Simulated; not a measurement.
# Sr2Cu3S2O2, r2SCAN: a self-consistent calculation at fixed positions

Program: an electronic-structure code (development build), plane waves with its own PAW datasets. The cell is a slab in vacuum. It was generated, and needn't be a real material.

## Input

Lengths are in Å, energies in eV and positions fractional. Keys for the starting density, mixing and convergence are left out.

```yaml
crystal:
  lattice:
    - [9.294603, 0.0, 0.0]
    - [0.793874, -3.82343, 0.0]
    - [0.0, 0.0, 16.443986]
  atoms:
    - { symbol: Sr, position: [0.871126, 0.516911, 0.220154] }
    - { symbol: Sr, position: [0.24579, 0.397772, 0.192547] }
    - { symbol: Cu, position: [0.007089, 0.027919, 0.087673] }
    - { symbol: S, position: [0.695372, 0.190363, 0.117807] }
    - { symbol: S, position: [0.346736, 0.800531, 0.036928] }
    - { symbol: Cu, position: [0.524559, 0.792454, 0.131651] }
    - { symbol: Cu, position: [0.526676, 0.265805, 0.015277] }
    - { symbol: O, position: [0.019903, 0.55453, 0.060033] }
    - { symbol: O, position: [0.05786, 0.007715, 0.213077] }
kpoints:
  mp_grid: { grid: [2, 5, 1], shift: [0.0, 0.0, 0.0] }
magnetization:
  spin_polarized: false
scf:
  occupations: { method: fermi_dirac }
  lower_state_search: "off"
hamiltonian:
  pseudopotentials: { kind: paw }
  xc: r2scan
basis:
  ecutwfc: 500
```

## Result

- Free energy: -29953.9739 eV per cell, -3328.2193 eV per atom (its zero depends on the PAW datasets)
- Energy extrapolated to zero smearing: -29953.8734 eV per cell
- Valence electrons: 101
- k-points at the start of the run: 6
- Spin: not polarised

Electrons near each atom are the smooth valence density's integral over a sphere (radii in Å: Sr 1.40, Cu 1.40, S 1.32, O 0.95). The spheres may overlap, only waves up to 11 Å⁻¹ are summed, and the values aren't ionic charges.

| Atom | Electrons |
|---|---|
| Sr 1 | 8.07 |
| Sr 2 | 7.97 |
| Cu 3 | 18.53 |
| S 4 | 5.33 |
| S 5 | 5.22 |
| Cu 6 | 18.49 |
| Cu 7 | 18.30 |
| O 8 | 5.52 |
| O 9 | 5.62 |

Long-wave Fourier components of the smooth valence density, as its integral over the cell times exp(-iG·r), in electrons:

| h k l | d, Å | Re | Im |
|---|---|---|---|
| 0 0 1 | 16.444 | 69.9 | -57.1 |
| 1 0 0 | 9.101 | -5.05 | 0.36 |
| 0 0 2 | 8.222 | 14.5 | -61.5 |
| 1 0 1 | 7.963 | -10.8 | -5.53 |
| 1 0 -1 | 7.963 | -11.1 | 6.74 |
| 1 0 2 | 6.101 | -15.1 | 0.53 |
| 1 0 -2 | 6.101 | -17.2 | 1.25 |
| 0 0 3 | 5.481 | -9.82 | -30.6 |
| 1 0 3 | 4.695 | -6.24 | 4.01 |
| 1 0 -3 | 4.695 | -11.2 | -4.61 |
| 2 0 0 | 4.550 | 46.0 | -9.51 |
| 2 0 1 | 4.386 | 35.8 | -27.9 |
| 2 0 -1 | 4.386 | 43.7 | 9.84 |
| 0 0 4 | 4.111 | -3.18 | -10.6 |

This state isn't known to be the ground state.
